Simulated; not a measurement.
# Ge4HfZr, a composed functional: a self-consistent calculation at fixed positions

Program: an electronic-structure code (development build), plane waves with its own PAW datasets. The cell is a crystal's, with a point defect. It was generated, and needn't be a real material.

## Input

Lengths are in Å, energies in eV and positions fractional. Keys for the starting density, mixing and convergence are left out.

```yaml
crystal:
  lattice:
    - [3.916885, -0.027661, 0.007627]
    - [2.013099, -7.458418, -0.034114]
    - [-0.00757, -0.019049, -3.839161]
  atoms:
    - { symbol: Ge, position: [0.693837, 0.515133, 0.698951] }
    - { symbol: Ge, position: [0.264711, 0.514666, 0.21881] }
    - { symbol: Hf, position: [0.110713, 0.791109, 0.755517] }
    - { symbol: Zr, position: [0.921055, 0.178034, 0.324026] }
    - { symbol: Ge, position: [0.455133, 0.124486, 0.799811] }
    - { symbol: Ge, position: [0.593436, 0.870202, 0.326896] }
kpoints:
  mp_grid: { grid: [5, 3, 5], shift: [0.5, 0.5, 0.5] }
magnetization:
  spin_polarized: false
scf:
  occupations: { method: fermi_dirac }
  lower_state_search: "off"
hamiltonian:
  pseudopotentials: { kind: paw }
  xc: { exchange: pbe, correlation: pbe }
basis:
  ecutwfc: 420
```

## Result

- Free energy: -37087.3569 eV per cell, -6181.2261 eV per atom (its zero depends on the PAW datasets)
- Energy extrapolated to zero smearing: -37087.3271 eV per cell
- Valence electrons: 94
- k-points at the start of the run: 38
- Spin: not polarised

Electrons near each atom are the smooth valence density's integral over a sphere (radii in Å: Ge 1.40, Hf 1.40, Zr 1.40). The spheres may overlap, only waves up to 11 Å⁻¹ are summed, and the values aren't ionic charges.

| Atom | Electrons |
|---|---|
| Ge 1 | 13.05 |
| Ge 2 | 13.03 |
| Hf 3 | 24.15 |
| Zr 4 | 10.05 |
| Ge 5 | 13.12 |
| Ge 6 | 13.23 |

Long-wave Fourier components of the smooth valence density, as its integral over the cell times exp(-iG·r), in electrons:

| h k l | d, Å | Re | Im |
|---|---|---|---|
| 0 1 0 | 7.444 | 2.96 | 16.5 |
| 0 0 1 | 3.839 | -5.80 | 13.6 |
| 1 1 0 | 3.801 | 6.91 | 10.1 |
| 1 0 0 | 3.774 | -2.46 | -6.79 |
| 0 2 0 | 3.722 | -1.08 | -0.12 |
| 0 1 1 | 3.426 | -11.0 | 0.65 |
| 0 1 -1 | 3.398 | 8.89 | -5.68 |
| 1 2 0 | 3.096 | -19.3 | 11.8 |
| 1 -1 0 | 3.053 | -9.84 | -7.81 |
| 1 1 -1 | 2.703 | 0.65 | -1.78 |
| 1 0 -1 | 2.700 | -2.38 | -13.6 |
| 1 1 1 | 2.699 | -1.04 | 18.7 |
| 0 2 1 | 2.686 | 5.29 | -15.7 |
| 1 0 1 | 2.683 | 2.42 | -4.41 |

This state isn't known to be the ground state.
